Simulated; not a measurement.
# P2Ga2Lu2, r2SCAN: a self-consistent calculation at fixed positions

Program: an electronic-structure code (development build), plane waves with its own PAW datasets. The cell is a known structure type with other elements put in, at an estimated volume. It was generated, and needn't be a real material.

## Input

Lengths are in Å, energies in eV and positions fractional. Keys for the starting density, mixing and convergence are left out.

```yaml
crystal:
  lattice:
    - [4.223441, 0.0, 0.0]
    - [-2.11172, 3.657609, 0.0]
    - [0.0, 0.0, 7.830031]
  atoms:
    - { symbol: P, position: [0.3333, 0.6667, 0.75] }
    - { symbol: P, position: [0.6666, 0.3333, 0.25] }
    - { symbol: Ga, position: [0.3333, 0.6667, 0.25] }
    - { symbol: Ga, position: [0.6666, 0.3333, 0.75] }
    - { symbol: Lu, position: [0.0, 0.0, 0.0] }
    - { symbol: Lu, position: [0.0, 0.0, 0.5] }
kpoints:
  mp_grid: { grid: [5, 5, 3], shift: [0.0, 0.0, 0.0] }
magnetization:
  spin_polarized: false
scf:
  occupations: { method: fermi_dirac }
  lower_state_search: "off"
hamiltonian:
  pseudopotentials: { kind: paw }
  xc: r2scan
total_charge: -2
basis:
  ecutwfc: 500
```

## Result

- Free energy: -38563.4234 eV per cell, -6427.2372 eV per atom (its zero depends on the PAW datasets)
- Energy extrapolated to zero smearing: -38563.3661 eV per cell
- Valence electrons: 88
- k-points at the start of the run: 18
- Spin: not polarised

Electrons near each atom are the smooth valence density's integral over a sphere (radii in Å: P 1.39, Ga 1.40, Lu 1.40). The spheres may overlap, only waves up to 11 Å⁻¹ are summed, and the values aren't ionic charges.

| Atom | Electrons |
|---|---|
| P 1 | 4.81 |
| P 2 | 4.81 |
| Ga 3 | 12.52 |
| Ga 4 | 12.52 |
| Lu 5 | 23.01 |
| Lu 6 | 23.01 |

Long-wave Fourier components of the smooth valence density, as its integral over the cell times exp(-iG·r), in electrons:

| h k l | d, Å | Re | Im |
|---|---|---|---|
| 0 0 2 | 3.915 | 12.9 | 0.00 |
| 0 1 0 | 3.658 | 25.4 | 0.00 |
| 1 0 0 | 3.658 | 25.4 | 0.00 |
| 1 -1 0 | 3.658 | 25.4 | 0.00 |
| 0 1 1 | 3.314 | 12.9 | 0.00 |
| 0 1 -1 | 3.314 | -12.9 | 0.00 |
| 1 0 1 | 3.314 | -12.9 | 0.00 |
| 1 0 -1 | 3.314 | 12.9 | 0.00 |
| 1 -1 1 | 3.314 | 12.9 | 0.00 |
| 1 -1 -1 | 3.314 | -12.9 | 0.00 |
| 0 1 2 | 2.673 | 41.6 | 0.00 |
| 0 1 -2 | 2.673 | 41.6 | 0.00 |
| 1 0 2 | 2.673 | 41.7 | 0.00 |
| 1 0 -2 | 2.673 | 41.7 | 0.00 |

This state isn't known to be the ground state.
